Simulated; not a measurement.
# BeNEr3, a composed functional: a self-consistent calculation at fixed positions

Program: an electronic-structure code (development build), plane waves with its own PAW datasets. The cell is a known structure type with other elements put in, at an estimated volume. It was generated, and needn't be a real material.

## Input

Lengths are in Å, energies in eV and positions fractional. Keys for the starting density, mixing and convergence are left out.

```yaml
crystal:
  lattice:
    - [4.482198, 0.0, 0.0]
    - [0.0, 4.482198, 0.0]
    - [0.0, 0.0, 4.482198]
  atoms:
    - { symbol: Be, position: [0.0, 0.0, 0.0] }
    - { symbol: "N", position: [0.5, 0.5, 0.5] }
    - { symbol: Er, position: [0.0, 0.5, 0.5], spin: 3.0 }
    - { symbol: Er, position: [0.5, 0.0, 0.5], spin: -3.0 }
    - { symbol: Er, position: [0.5, 0.5, 0.0], spin: 3.0 }
kpoints:
  mp_grid: { grid: [2, 2, 2], shift: [0, 0, 0] }
magnetization:
  spin_polarized: true
scf:
  occupations: { method: fermi_dirac }
hamiltonian:
  pseudopotentials: { kind: paw }
  xc:
    exchange: pbe
    correlation: pbe
    exx: [{ coeff: 0.361, omega: 0.917 }, { coeff: 0.068 }]
basis:
  ecutwfc: 420
```

## Result

The hybrid ran on the mesh above. Its free energy and density were then corrected to a 4×4×4 mesh, by adding the change that a PBE run showed between the two meshes.

- Free energy: -36739.9586 eV per cell, -7347.9917 eV per atom (its zero depends on the PAW datasets)
- Valence electrons: 73
- Spin: collinear
- Total spin moment of the cell: about 2.8 μB

Electrons near each atom are the smooth valence density's integral over a sphere (radii in Å: Be 1.31, N 1.02, Er 1.40). The spheres may overlap, only waves up to 11 Å⁻¹ are summed, and the values aren't ionic charges. The spin moments are the program's own, from other spheres that don't overlap.

| Atom | Electrons | Spin moment, μB |
|---|---|---|
| Be 1 | 1.60 | -0.01 |
| N 2 | 5.16 | -0.01 |
| Er 3 | 20.14 | 3.00 |
| Er 4 | 20.13 | -3.00 |
| Er 5 | 20.14 | 3.00 |

Long-wave Fourier components of the smooth valence density, as its integral over the cell times exp(-iG·r), in electrons:

| h k l | d, Å | Re | Im |
|---|---|---|---|
| 0 0 1 | 4.482 | -20.7 | 0.00 |
| 0 1 0 | 4.482 | -20.8 | 0.00 |
| 1 0 0 | 4.482 | -20.7 | 0.00 |
| 0 1 1 | 3.169 | -10.5 | 0.00 |
| 0 1 -1 | 3.169 | -10.5 | 0.00 |
| 1 0 1 | 3.169 | -10.5 | 0.00 |
| 1 0 -1 | 3.169 | -10.5 | 0.00 |
| 1 1 0 | 3.169 | -10.5 | 0.00 |
| 1 -1 0 | 3.169 | -10.5 | 0.00 |
| 1 1 1 | 2.588 | 35.9 | 0.00 |
| 1 1 -1 | 2.588 | 35.9 | 0.00 |
| 1 -1 1 | 2.588 | 35.9 | 0.00 |
| 1 -1 -1 | 2.588 | 35.9 | 0.00 |
| 0 0 2 | 2.241 | 36.8 | 0.00 |

This state isn't known to be the ground state. An open f shell has many self-consistent states, and a run often ends in a higher one.
